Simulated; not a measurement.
# OsK2Cl6, a composed functional: a self-consistent calculation at fixed positions

Program: an electronic-structure code (development build), plane waves with its own PAW datasets. The cell is a known structure type with other elements put in, then strained and with its atoms displaced. It was generated, and needn't be a real material.

## Input

Lengths are in Å, energies in eV and positions fractional. Keys for the starting density, mixing and convergence are left out.

```yaml
crystal:
  lattice:
    - [-0.002484, 4.790126, 4.78551]
    - [4.788842, -0.001134, 4.78416]
    - [4.788835, 4.788768, -0.001126]
  atoms:
    - { symbol: Os, position: [0.023929, 0.965515, 0.023332] }
    - { symbol: K, position: [0.309204, 0.17845, 0.230932] }
    - { symbol: K, position: [0.779134, 0.728323, 0.73604] }
    - { symbol: Cl, position: [0.763259, 0.226781, 0.177697] }
    - { symbol: Cl, position: [0.241178, 0.804237, 0.235751] }
    - { symbol: Cl, position: [0.248337, 0.742554, 0.776568] }
    - { symbol: Cl, position: [0.769921, 0.243049, 0.691763] }
    - { symbol: Cl, position: [0.262688, 0.225349, 0.742117] }
    - { symbol: Cl, position: [0.776462, 0.743829, 0.249697] }
kpoints:
  mp_grid: { grid: [3, 3, 3], shift: [0.0, 0.0, 0.0] }
magnetization:
  spin_polarized: false
scf:
  occupations: { method: fermi_dirac, width: 0.0255 }
  lower_state_search: "off"
hamiltonian:
  pseudopotentials: { kind: paw }
  xc:
    exchange: { pbe: { weight: 1.0, kappa: 1.268, mu: 0.1803 } }
    correlation: lyp
basis:
  ecutwfc: 420
```

## Result

- Free energy: -20834.3379 eV per cell, -2314.9264 eV per atom (its zero depends on the PAW datasets)
- Energy extrapolated to zero smearing: -20834.3156 eV per cell
- Valence electrons: 76
- k-points at the start of the run: 14
- Spin: not polarised

Electrons near each atom are the smooth valence density's integral over a sphere (radii in Å: Os 1.40, K 1.40, Cl 1.28). The spheres may overlap, only waves up to 11 Å⁻¹ are summed, and the values aren't ionic charges.

| Atom | Electrons |
|---|---|
| Os 1 | 15.46 |
| K 2 | 7.85 |
| K 3 | 7.81 |
| Cl 4 | 6.53 |
| Cl 5 | 6.49 |
| Cl 6 | 6.32 |
| Cl 7 | 6.17 |
| Cl 8 | 6.26 |
| Cl 9 | 6.34 |

Long-wave Fourier components of the smooth valence density, as the integral over the cell of the density times exp(-iG·r), in electrons:

| h k l | d, Å | Re | Im |
|---|---|---|---|
| 1 0 0 | 5.531 | 13.8 | -1.65 |
| 0 1 0 | 5.529 | 18.4 | 3.10 |
| 0 0 1 | 5.529 | 14.8 | -1.55 |
| 1 1 1 | 5.527 | 14.1 | -0.44 |
| 0 1 1 | 4.790 | 11.1 | -4.56 |
| 1 0 1 | 4.790 | 8.90 | -3.34 |
| 1 1 0 | 4.785 | 9.20 | -0.39 |
| 1 -1 0 | 3.388 | 10.5 | -11.1 |
| 1 0 -1 | 3.386 | 12.3 | -3.63 |
| 1 1 2 | 3.386 | 15.0 | -3.99 |
| 2 1 1 | 3.385 | 12.3 | -1.89 |
| 0 1 -1 | 3.385 | 12.2 | 7.78 |
| 1 2 1 | 3.385 | 11.9 | 1.95 |
| 1 -1 -1 | 2.889 | 10.4 | -3.02 |

This state isn't known to be the ground state.
